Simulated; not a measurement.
# Rb2O6N2, a composed functional: a self-consistent calculation at fixed positions

Program: an electronic-structure code (development build), plane waves with its own PAW datasets. The cell is strained, with displaced atoms. It was generated, and needn't be a real material.

## Input

Lengths are in Å, energies in eV and positions fractional. Keys for the starting density, mixing and convergence are left out.

```yaml
crystal:
  lattice:
    - [5.584168, 0.020971, 0.002568]
    - [0.019172, 5.270846, 0.004263]
    - [0.002174, 0.003948, 4.745301]
  atoms:
    - { symbol: Rb, position: [0.995984, 0.499578, 0.599315] }
    - { symbol: Rb, position: [0.503738, 0.000511, 0.399014] }
    - { symbol: O, position: [0.000132, 0.996254, 0.262153] }
    - { symbol: O, position: [0.497072, 0.506569, 0.738236] }
    - { symbol: O, position: [0.189893, 0.995057, 0.870368] }
    - { symbol: O, position: [0.808145, 0.00365, 0.875815] }
    - { symbol: O, position: [0.688021, 0.496291, 0.125123] }
    - { symbol: O, position: [0.318425, 0.496536, 0.132078] }
    - { symbol: "N", position: [0.998758, 0.011559, 0.99459] }
    - { symbol: "N", position: [0.498052, 0.499298, 0.994872] }
kpoints:
  mp_grid: { grid: [3, 4, 4], shift: [0.5, 0.0, 0.5] }
magnetization:
  spin_polarized: false
scf:
  occupations: { method: fermi_dirac }
  lower_state_search: "off"
hamiltonian:
  pseudopotentials: { kind: paw }
  xc: { exchange: { rpw86: 0.57, slater: 0.43 }, correlation: vwn5 }
basis:
  ecutwfc: 420
```

## Result

- Free energy: -10728.0118 eV per cell, -1072.8012 eV per atom (its zero depends on the PAW datasets)
- Energy extrapolated to zero smearing: -10728.0118 eV per cell
- Valence electrons: 64
- k-points at the start of the run: 24
- Spin: not polarised

Electrons near each atom are the smooth valence density's integral over a sphere (radii in Å: Rb 1.40, O 0.95, N 1.02). The spheres may overlap, only waves up to 11 Å⁻¹ are summed, and the values aren't ionic charges.

| Atom | Electrons |
|---|---|
| Rb 1 | 7.47 |
| Rb 2 | 7.48 |
| O 3 | 5.96 |
| O 4 | 6.08 |
| O 5 | 6.06 |
| O 6 | 6.10 |
| O 7 | 6.06 |
| O 8 | 6.13 |
| N 9 | 6.98 |
| N 10 | 7.20 |

Long-wave Fourier components of the smooth valence density, as the integral over the cell of the density times exp(-iG·r), in electrons:

| h k l | d, Å | Re | Im |
|---|---|---|---|
| 1 0 0 | 5.584 | -0.38 | 0.33 |
| 0 1 0 | 5.271 | -0.02 | -0.20 |
| 0 0 1 | 4.745 | 11.5 | 0.07 |
| 1 1 0 | 3.847 | 14.1 | -0.14 |
| 1 -1 0 | 3.819 | 13.5 | 0.29 |
| 1 0 1 | 3.618 | -0.13 | 1.75 |
| 1 0 -1 | 3.614 | -0.35 | -1.50 |
| 0 1 1 | 3.530 | -0.21 | -2.04 |
| 0 1 -1 | 3.524 | 0.33 | 1.28 |
| 1 1 1 | 2.991 | 17.1 | -0.01 |
| 1 1 -1 | 2.986 | 15.9 | -0.26 |
| 1 -1 -1 | 2.976 | 16.3 | 0.31 |
| 1 -1 1 | 2.974 | 15.9 | -0.08 |
| 2 0 0 | 2.792 | 9.10 | 0.42 |

This state isn't known to be the ground state.
